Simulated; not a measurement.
# Si2Mn2Mo, a composed functional: a self-consistent calculation at fixed positions

Program: an electronic-structure code (development build), plane waves with its own PAW datasets. The cell is a known structure type with other elements put in, then strained and with its atoms displaced. It was generated, and needn't be a real material.

## Input

Lengths are in Å, energies in eV and positions fractional. Keys for the starting density, mixing and convergence are left out.

```yaml
crystal:
  lattice:
    - [-0.011351, 3.834266, 0.037552]
    - [3.79959, -0.011351, 0.007154]
    - [1.884588, 1.861422, -5.0254]
  atoms:
    - { symbol: Si, position: [0.406651, 0.384516, 0.265365] }
    - { symbol: Si, position: [0.598201, 0.627181, 0.774542] }
    - { symbol: Mn, position: [0.754821, 0.258366, 0.480341] }
    - { symbol: Mn, position: [0.175419, 0.728176, 0.519689] }
    - { symbol: Mo, position: [0.999295, 0.967749, 0.992978] }
kpoints:
  mp_grid: { grid: [5, 5, 4], shift: [0.5, 0.5, 0.5] }
magnetization:
  spin_polarized: false
scf:
  occupations: { method: gaussian, width: 0.1887 }
  lower_state_search: "off"
hamiltonian:
  pseudopotentials: { kind: paw }
  xc: { exchange: r2scan, correlation: pbe }
basis:
  ecutwfc: 500
```

## Result

- Free energy: -14049.2896 eV per cell, -2809.8579 eV per atom (its zero depends on the PAW datasets)
- Energy extrapolated to zero smearing: -14049.2210 eV per cell
- Valence electrons: 52
- k-points at the start of the run: 50
- Spin: not polarised

Electrons near each atom are the smooth valence density's integral over a sphere (radii in Å: Si 1.40, Mn 1.40, Mo 1.40). The spheres may overlap, only waves up to 11 Å⁻¹ are summed, and the values aren't ionic charges.

| Atom | Electrons |
|---|---|
| Si 1 | 4.14 |
| Si 2 | 3.85 |
| Mn 3 | 15.09 |
| Mn 4 | 15.03 |
| Mo 5 | 12.20 |

Long-wave Fourier components of the smooth valence density, as its integral over the cell times exp(-iG·r), in electrons:

| h k l | d, Å | Re | Im |
|---|---|---|---|
| 0 0 1 | 5.047 | -14.8 | 0.47 |
| 1 0 0 | 3.608 | 11.9 | 1.35 |
| 1 0 1 | 3.561 | 4.26 | 0.10 |
| 0 1 0 | 3.561 | 4.24 | 1.83 |
| 0 1 1 | 3.551 | 5.74 | 2.60 |
| 1 -1 0 | 2.707 | -10.7 | -4.77 |
| 1 1 1 | 2.691 | -10.3 | -3.54 |
| 1 0 -1 | 2.554 | 0.36 | -1.72 |
| 0 1 -1 | 2.524 | 11.0 | 1.23 |
| 0 0 2 | 2.523 | 22.9 | 0.88 |
| 0 1 2 | 2.514 | 9.51 | 1.66 |
| 1 0 2 | 2.505 | 7.03 | 0.27 |
| 1 -1 -1 | 2.397 | 22.4 | 1.63 |
| 1 1 0 | 2.391 | 21.7 | 5.51 |

This state isn't known to be the ground state.
